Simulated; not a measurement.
# Ru2As2Pb8, a composed functional: a self-consistent calculation at fixed positions

Program: an electronic-structure code (development build), plane waves with its own PAW datasets. The cell is a known structure type with other elements put in, at an estimated volume. It was generated, and needn't be a real material.

## Input

Lengths are in Å, energies in eV and positions fractional. Keys for the starting density, mixing and convergence are left out.

```yaml
crystal:
  lattice:
    - [-4.431726, 4.431726, 3.968859]
    - [4.431726, -4.431726, 3.968859]
    - [4.431726, 4.431726, -3.968859]
  atoms:
    - { symbol: Ru, position: [0.875, 0.125, 0.75] }
    - { symbol: Ru, position: [0.125, 0.875, 0.25] }
    - { symbol: As, position: [0.625, 0.375, 0.25] }
    - { symbol: As, position: [0.375, 0.625, 0.75] }
    - { symbol: Pb, position: [0.6319, 0.199, 0.4329] }
    - { symbol: Pb, position: [0.199, 0.2661, 0.5671] }
    - { symbol: Pb, position: [0.2661, 0.199, 0.0671] }
    - { symbol: Pb, position: [0.199, 0.6319, 0.9329] }
    - { symbol: Pb, position: [0.3681, 0.801, 0.5671] }
    - { symbol: Pb, position: [0.801, 0.3681, 0.0671] }
    - { symbol: Pb, position: [0.7339, 0.801, 0.9329] }
    - { symbol: Pb, position: [0.801, 0.7339, 0.4329] }
kpoints:
  mp_grid: { grid: [3, 3, 3], shift: [0.0, 0.0, 0.0] }
magnetization:
  spin_polarized: false
scf:
  occupations: { method: fermi_dirac }
  lower_state_search: "off"
hamiltonian:
  pseudopotentials: { kind: paw }
  xc: { exchange: rpw86, correlation: pbe }
basis:
  ecutwfc: 420
```

## Result

- Free energy: -117516.8454 eV per cell, -9793.0705 eV per atom (its zero depends on the PAW datasets)
- Energy extrapolated to zero smearing: -117516.7326 eV per cell
- Valence electrons: 174
- k-points at the start of the run: 6
- Spin: not polarised

Electrons near each atom are the smooth valence density's integral over a sphere (radii in Å: Ru 1.40, As 1.40, Pb 1.40). The spheres may overlap, only waves up to 11 Å⁻¹ are summed, and the values aren't ionic charges.

| Atom | Electrons |
|---|---|
| Ru 1 | 14.95 |
| Ru 2 | 14.95 |
| As 3 | 16.06 |
| As 4 | 16.06 |
| Pb 5 | 12.39 |
| Pb 6 | 12.39 |
| Pb 7 | 12.39 |
| Pb 8 | 12.39 |
| Pb 9 | 12.39 |
| Pb 10 | 12.39 |
| Pb 11 | 12.39 |
| Pb 12 | 12.39 |

Long-wave Fourier components of the smooth valence density, as its integral over the cell times exp(-iG·r), in electrons:

| h k l | d, Å | Re | Im |
|---|---|---|---|
| 0 1 0 | 5.913 | -2.32 | 0.00 |
| 0 1 -1 | 5.913 | 2.32 | 0.00 |
| 1 0 0 | 5.913 | -2.32 | 0.00 |
| 1 0 -1 | 5.913 | -2.32 | 0.00 |
| 1 -1 1 | 4.432 | -63.3 | 0.00 |
| 1 -1 -1 | 4.432 | 63.3 | 0.00 |
| 0 1 1 | 3.546 | -21.0 | 0.00 |
| 0 1 -2 | 3.546 | 21.0 | 0.00 |
| 1 0 1 | 3.546 | 21.0 | 0.00 |
| 1 0 -2 | 3.546 | 21.0 | 0.00 |
| 1 -2 0 | 3.546 | 21.0 | 0.00 |
| 1 -2 1 | 3.546 | 21.0 | 0.00 |
| 2 -1 0 | 3.546 | 21.0 | 0.00 |
| 2 -1 -1 | 3.546 | -21.0 | 0.00 |

This state isn't known to be the ground state.
